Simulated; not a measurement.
# Tb4Ir4Si4, a composed functional: a self-consistent calculation at fixed positions

Program: an electronic-structure code (development build), plane waves with its own PAW datasets. The cell is a slab in vacuum. It was generated, and needn't be a real material.

## Input

Lengths are in Å, energies in eV and positions fractional. Keys for the starting density, mixing and convergence are left out.

```yaml
crystal:
  lattice:
    - [8.133497, 0.0, 0.0]
    - [2.213843, 7.945899, 0.0]
    - [0.0, 0.0, 19.82586338]
  atoms:
    - { symbol: Tb, position: [0.842135, 0.572714, 0.53198075] }
    - { symbol: Tb, position: [0.453319, 0.16385, 0.44362926] }
    - { symbol: Tb, position: [0.438474, 0.757001, 0.46833169] }
    - { symbol: Tb, position: [0.810232, 0.17764, 0.54615116] }
    - { symbol: Ir, position: [0.108013, 0.031648, 0.4522209] }
    - { symbol: Ir, position: [0.253549, 0.502234, 0.48325408] }
    - { symbol: Ir, position: [0.638537, 0.418821, 0.42873291] }
    - { symbol: Ir, position: [0.793096, 0.883073, 0.45741407] }
    - { symbol: Si, position: [0.1267, 0.22873, 0.51451354] }
    - { symbol: Si, position: [0.102748, 0.733316, 0.50732543] }
    - { symbol: Si, position: [0.569691, 0.008704, 0.5712671] }
    - { symbol: Si, position: [0.525633, 0.521195, 0.56520602] }
kpoints:
  mp_grid: { grid: [3, 3, 1], shift: [0.0, 0.5, 0.0] }
magnetization:
  spin_polarized: false
scf:
  occupations: { method: fermi_dirac }
hamiltonian:
  pseudopotentials: { kind: paw }
  xc: { exchange: r2scan, correlation: pbesol }
efield:
  axis: 3
  dipole_correction: true
basis:
  ecutwfc: 500
```

## Result

- Free energy: -90256.0015 eV per cell, -7521.3335 eV per atom (its zero depends on the PAW datasets)
- Energy extrapolated to zero smearing: -90255.7687 eV per cell
- Valence electrons: 160
- k-points at the start of the run: 5
- Spin: not polarised

Electrons near each atom are the smooth valence density's integral over a sphere (radii in Å: Tb 1.40, Ir 1.40, Si 1.40). The spheres may overlap, only waves up to 11 Å⁻¹ are summed, and the values aren't ionic charges.

| Atom | Electrons |
|---|---|
| Tb 1 | 16.79 |
| Tb 2 | 16.80 |
| Tb 3 | 16.84 |
| Tb 4 | 16.81 |
| Ir 5 | 16.07 |
| Ir 6 | 16.11 |
| Ir 7 | 15.78 |
| Ir 8 | 15.78 |
| Si 9 | 3.79 |
| Si 10 | 3.99 |
| Si 11 | 2.99 |
| Si 12 | 3.07 |

Long-wave Fourier components of the smooth valence density, as the integral over the cell of the density times exp(-iG·r), in electrons:

| h k l | d, Å | Re | Im |
|---|---|---|---|
| 0 0 1 | 19.826 | -151 | -15.8 |
| 0 0 2 | 9.913 | 127 | 28.7 |
| 0 1 0 | 7.946 | -0.52 | -5.16 |
| 1 0 0 | 7.835 | -12.1 | 18.1 |
| 0 1 1 | 7.376 | 0.65 | -0.30 |
| 0 1 -1 | 7.376 | 0.95 | 7.46 |
| 1 0 1 | 7.287 | 4.05 | -6.53 |
| 1 0 -1 | 7.287 | 16.5 | -25.6 |
| 0 0 3 | 6.609 | -92.4 | -36.8 |
| 1 1 0 | 6.522 | 13.0 | 0.85 |
| 0 1 2 | 6.200 | -2.01 | 8.51 |
| 0 1 -2 | 6.200 | -1.28 | -7.11 |
| 1 1 1 | 6.196 | -10.3 | -3.27 |
| 1 1 -1 | 6.196 | -12.8 | 1.40 |

This state isn't known to be the ground state. Spin polarisation was switched off, and a magnetic state may lie much lower.
